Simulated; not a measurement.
# Cl2Au4K2, r2SCAN: a self-consistent calculation at fixed positions

Program: an electronic-structure code (development build), plane waves with its own PAW datasets. The cell is a known structure type with other elements put in, at an estimated volume. It was generated, and needn't be a real material.

## Input

Lengths are in Å, energies in eV and positions fractional. Keys for the starting density, mixing and convergence are left out.

```yaml
crystal:
  lattice:
    - [-3.955099, 3.955099, 3.430538]
    - [3.955099, -3.955099, 3.430538]
    - [3.955099, 3.955099, -3.430538]
  atoms:
    - { symbol: Cl, position: [0.75, 0.25, 0.5] }
    - { symbol: Cl, position: [0.25, 0.75, 0.5] }
    - { symbol: Au, position: [0.677, 0.177, 0.854] }
    - { symbol: Au, position: [0.177, 0.323, 0.5] }
    - { symbol: Au, position: [0.323, 0.823, 0.146] }
    - { symbol: Au, position: [0.823, 0.677, 0.5] }
    - { symbol: K, position: [0.25, 0.25, 0.0] }
    - { symbol: K, position: [0.75, 0.75, 0.0] }
kpoints:
  mp_grid: { grid: [4, 4, 3], shift: [0.5, 0.5, 0.5] }
magnetization:
  spin_polarized: false
scf:
  occupations: { method: fermi_dirac }
  lower_state_search: "off"
hamiltonian:
  pseudopotentials: { kind: paw }
  xc: r2scan
basis:
  ecutwfc: 500
```

## Result

- Free energy: -57904.2529 eV per cell, -7238.0316 eV per atom (its zero depends on the PAW datasets)
- Energy extrapolated to zero smearing: -57904.1633 eV per cell
- Valence electrons: 108
- k-points at the start of the run: 16
- Spin: not polarised

Electrons near each atom are the smooth valence density's integral over a sphere (radii in Å: Cl 1.28, Au 1.40, K 1.40). The spheres may overlap, only waves up to 11 Å⁻¹ are summed, and the values aren't ionic charges.

| Atom | Electrons |
|---|---|
| Cl 1 | 6.21 |
| Cl 2 | 6.21 |
| Au 3 | 17.70 |
| Au 4 | 17.70 |
| Au 5 | 17.70 |
| Au 6 | 17.70 |
| K 7 | 7.84 |
| K 8 | 7.84 |

Long-wave Fourier components of the smooth valence density, as its integral over the cell times exp(-iG·r), in electrons:

| h k l | d, Å | Re | Im |
|---|---|---|---|
| 0 0 1 | 5.593 | -9.84 | 0.00 |
| 1 -1 0 | 5.593 | -9.84 | 0.00 |
| 1 -1 1 | 3.955 | -13.4 | 0.00 |
| 1 -1 -1 | 3.955 | -13.4 | 0.00 |
| 1 1 -1 | 3.430 | 32.8 | 0.00 |
| 0 1 -2 | 3.144 | -34.7 | 0.00 |
| 1 0 1 | 3.144 | -34.7 | 0.00 |
| 0 1 1 | 3.144 | 34.7 | 0.00 |
| 1 0 -2 | 3.144 | 34.7 | 0.00 |
| 1 -2 1 | 3.144 | 34.7 | 0.00 |
| 2 -1 0 | 3.144 | 34.7 | 0.00 |
| 1 -2 0 | 3.144 | -34.7 | 0.00 |
| 2 -1 -1 | 3.144 | -34.7 | 0.00 |
| 1 1 0 | 2.924 | -12.2 | 0.00 |

This state isn't known to be the ground state.
